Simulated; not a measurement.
# HLu, r2SCAN: a self-consistent calculation at fixed positions

Program: an electronic-structure code (development build), plane waves with its own PAW datasets. The cell is a known structure type with other elements put in, at an estimated volume. It was generated, and needn't be a real material.

## Input

Lengths are in Å, energies in eV and positions fractional. Keys for the starting density, mixing and convergence are left out.

```yaml
crystal:
  lattice:
    - [0.0, 2.410763, 2.410763]
    - [2.410763, 0.0, 2.410763]
    - [2.410763, 2.410763, 0.0]
  atoms:
    - { symbol: H, position: [0.5, 0.5, 0.5] }
    - { symbol: Lu, position: [0.0, 0.0, 0.0] }
kpoints:
  mp_grid: { grid: [6, 6, 6], shift: [0.0, 0.0, 0.0] }
magnetization:
  spin_polarized: false
scf:
  occupations: { method: fermi_dirac }
  lower_state_search: "off"
hamiltonian:
  pseudopotentials: { kind: paw }
  xc: r2scan
basis:
  ecutwfc: 500
```

## Result

- Free energy: -14760.3119 eV per cell, -7380.1559 eV per atom (its zero depends on the PAW datasets)
- Energy extrapolated to zero smearing: -14760.3016 eV per cell
- Valence electrons: 26
- k-points at the start of the run: 16
- Spin: not polarised

Electrons near each atom are the smooth valence density's integral over a sphere (radii in Å: H 0.66, Lu 1.40). The spheres may overlap, only waves up to 11 Å⁻¹ are summed, and the values aren't ionic charges.

| Atom | Electrons |
|---|---|
| H 1 | 0.64 |
| Lu 2 | 22.96 |

Long-wave Fourier components of the smooth valence density, as its integral over the cell times exp(-iG·r), in electrons:

| h k l | d, Å | Re | Im |
|---|---|---|---|
| 0 1 0 | 2.784 | 15.8 | 0.00 |
| 1 0 0 | 2.784 | 15.8 | 0.00 |
| 0 0 1 | 2.784 | 15.8 | 0.00 |
| 1 1 1 | 2.784 | 15.8 | 0.00 |
| 0 1 1 | 2.411 | 15.4 | 0.00 |
| 1 0 1 | 2.411 | 15.4 | 0.00 |
| 1 1 0 | 2.411 | 15.4 | 0.00 |
| 1 1 2 | 1.705 | 10.8 | 0.00 |
| 1 2 1 | 1.705 | 10.8 | 0.00 |
| 1 -1 0 | 1.705 | 10.8 | 0.00 |
| 2 1 1 | 1.705 | 10.8 | 0.00 |
| 0 1 -1 | 1.705 | 10.8 | 0.00 |
| 1 0 -1 | 1.705 | 10.8 | 0.00 |
| 0 2 1 | 1.454 | 7.87 | 0.00 |

This state isn't known to be the ground state.
